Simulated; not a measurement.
# CeO3V, PBE: a self-consistent calculation at fixed positions

Program: an electronic-structure code (development build), plane waves with its own PAW datasets. The cell matches entry 4124857 of the Crystallography Open Database, at 1.029 times its volume per atom.

## Input

Lengths are in Å, energies in eV and positions fractional. Keys for the starting density, mixing and convergence are left out.

```yaml
crystal:
  lattice:
    - [3.937254, 0.0, 0.0]
    - [0.0, 3.937254, 0.0]
    - [0.0, 0.0, 3.937254]
  atoms:
    - { symbol: Ce, position: [0.0, 0.0, 0.0] }
    - { symbol: O, position: [0.5, 0.5, 0.0] }
    - { symbol: O, position: [0.0, 0.5, 0.5] }
    - { symbol: O, position: [0.5, 0.0, 0.5] }
    - { symbol: V, position: [0.5, 0.5, 0.5] }
kpoints:
  mp_grid: { grid: [5, 5, 5], shift: [0.0, 0.0, 0.0] }
magnetization:
  spin_polarized: false
scf:
  occupations: { method: fermi_dirac }
  lower_state_search: "off"
hamiltonian:
  pseudopotentials: { kind: paw }
  xc: pbe
basis:
  ecutwfc: 420
```

## Result

- Free energy: -11196.6466 eV per cell, -2239.3293 eV per atom (its zero depends on the PAW datasets)
- Energy extrapolated to zero smearing: -11196.4904 eV per cell
- Valence electrons: 43
- k-points at the start of the run: 10
- Spin: not polarised

Electrons near each atom are the smooth valence density's integral over a sphere (radii in Å: Ce 1.40, O 0.95, V 1.40). The spheres may overlap, only waves up to 11 Å⁻¹ are summed, and the values aren't ionic charges.

| Atom | Electrons |
|---|---|
| Ce 1 | 9.21 |
| O 2 | 5.70 |
| O 3 | 5.70 |
| O 4 | 5.70 |
| V 5 | 13.21 |

Long-wave Fourier components of the smooth valence density, as the integral over the cell of the density times exp(-iG·r), in electrons:

| h k l | d, Å | Re | Im |
|---|---|---|---|
| 0 0 1 | 3.937 | -8.25 | 0.00 |
| 0 1 0 | 3.937 | -8.25 | 0.00 |
| 1 0 0 | 3.937 | -8.25 | 0.00 |
| 0 1 1 | 2.784 | 7.60 | 0.00 |
| 0 1 -1 | 2.784 | 7.60 | 0.00 |
| 1 0 1 | 2.784 | 7.60 | 0.00 |
| 1 0 -1 | 2.784 | 7.60 | 0.00 |
| 1 1 0 | 2.784 | 7.60 | 0.00 |
| 1 -1 0 | 2.784 | 7.60 | 0.00 |
| 1 1 1 | 2.273 | 6.64 | 0.00 |
| 1 1 -1 | 2.273 | 6.64 | 0.00 |
| 1 -1 1 | 2.273 | 6.64 | 0.00 |
| 1 -1 -1 | 2.273 | 6.64 | 0.00 |
| 0 0 2 | 1.969 | 15.9 | 0.00 |

This state isn't known to be the ground state. Spin polarisation was switched off, and a magnetic state may lie much lower.
